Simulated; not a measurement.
# CH4, r2SCAN: a self-consistent calculation at fixed positions

Program: an electronic-structure code (development build), plane waves with its own PAW datasets. The system is an isolated atom, molecule or cluster in a periodic box.

## Input

Lengths are in Å, energies in eV and positions fractional. Keys for the starting density, mixing and convergence are left out.

```yaml
crystal:
  lattice:
    - [10.326695, 0.0, 0.0]
    - [0.0, 10.537937, 0.0]
    - [0.0, 0.0, 9.973409]
  atoms:
    - { symbol: C, position: [0.492544507, 0.490189672, 0.499014806], spin: 1.0 }
    - { symbol: H, position: [0.476680424, 0.420819622, 0.577153139], spin: 0.0 }
    - { symbol: H, position: [0.491369969, 0.579180378, 0.543114081], spin: 0.0 }
    - { symbol: H, position: [0.416569482, 0.480837993, 0.422846861], spin: 0.0 }
    - { symbol: H, position: [0.583430518, 0.473695218, 0.453791215], spin: 0.0 }
kpoints:
  mp_grid: { grid: [1, 1, 1], shift: [0.0, 0.0, 0.0] }
magnetization:
  spin_polarized: true
scf:
  occupations: { method: fermi_dirac, width: 0.0191 }
hamiltonian:
  pseudopotentials: { kind: paw }
  xc: r2scan
basis:
  ecutwfc: 500
total_charge: 1
```

## Result

- Free energy: -304.6831 eV per cell, -60.9366 eV per atom (its zero depends on the PAW datasets)
- Energy extrapolated to zero smearing: -304.6831 eV per cell
- Valence electrons: 7
- k-points at the start of the run: 1
- Spin: collinear
- Total spin moment of the cell: about 1.0 μB

Electrons near each atom are the smooth valence density's integral over a sphere (radii in Å: C 1.06, H 0.66). The spheres may overlap, only waves up to 11 Å⁻¹ are summed, and the values aren't ionic charges. The spin moments are the program's own, from other spheres that don't overlap.

| Atom | Electrons | Spin moment, μB |
|---|---|---|
| C 1 | 4.49 | 0.11 |
| H 2 | 0.76 | 0.10 |
| H 3 | 0.88 | 0.04 |
| H 4 | 0.74 | 0.11 |
| H 5 | 0.85 | 0.04 |

Long-wave Fourier components of the smooth valence density, as its integral over the cell times exp(-iG·r), in electrons:

| h k l | d, Å | Re | Im |
|---|---|---|---|
| 0 1 0 | 10.538 | -6.57 | -0.42 |
| 1 0 0 | 10.327 | -6.55 | -0.29 |
| 0 0 1 | 9.973 | -6.52 | -0.03 |
| 1 1 0 | 7.376 | 6.09 | 0.65 |
| 1 -1 0 | 7.376 | 6.20 | -0.11 |
| 0 1 1 | 7.244 | 6.08 | 0.45 |
| 0 1 -1 | 7.244 | 6.16 | 0.29 |
| 1 0 1 | 7.174 | 6.13 | 0.23 |
| 1 0 -1 | 7.174 | 6.08 | 0.28 |
| 1 1 1 | 5.930 | -5.68 | -0.59 |
| 1 1 -1 | 5.930 | -5.70 | -0.53 |
| 1 -1 1 | 5.930 | -5.83 | 0.09 |
| 1 -1 -1 | 5.930 | -5.73 | 0.11 |
| 0 2 0 | 5.269 | 5.44 | 0.75 |

This state isn't known to be the ground state.
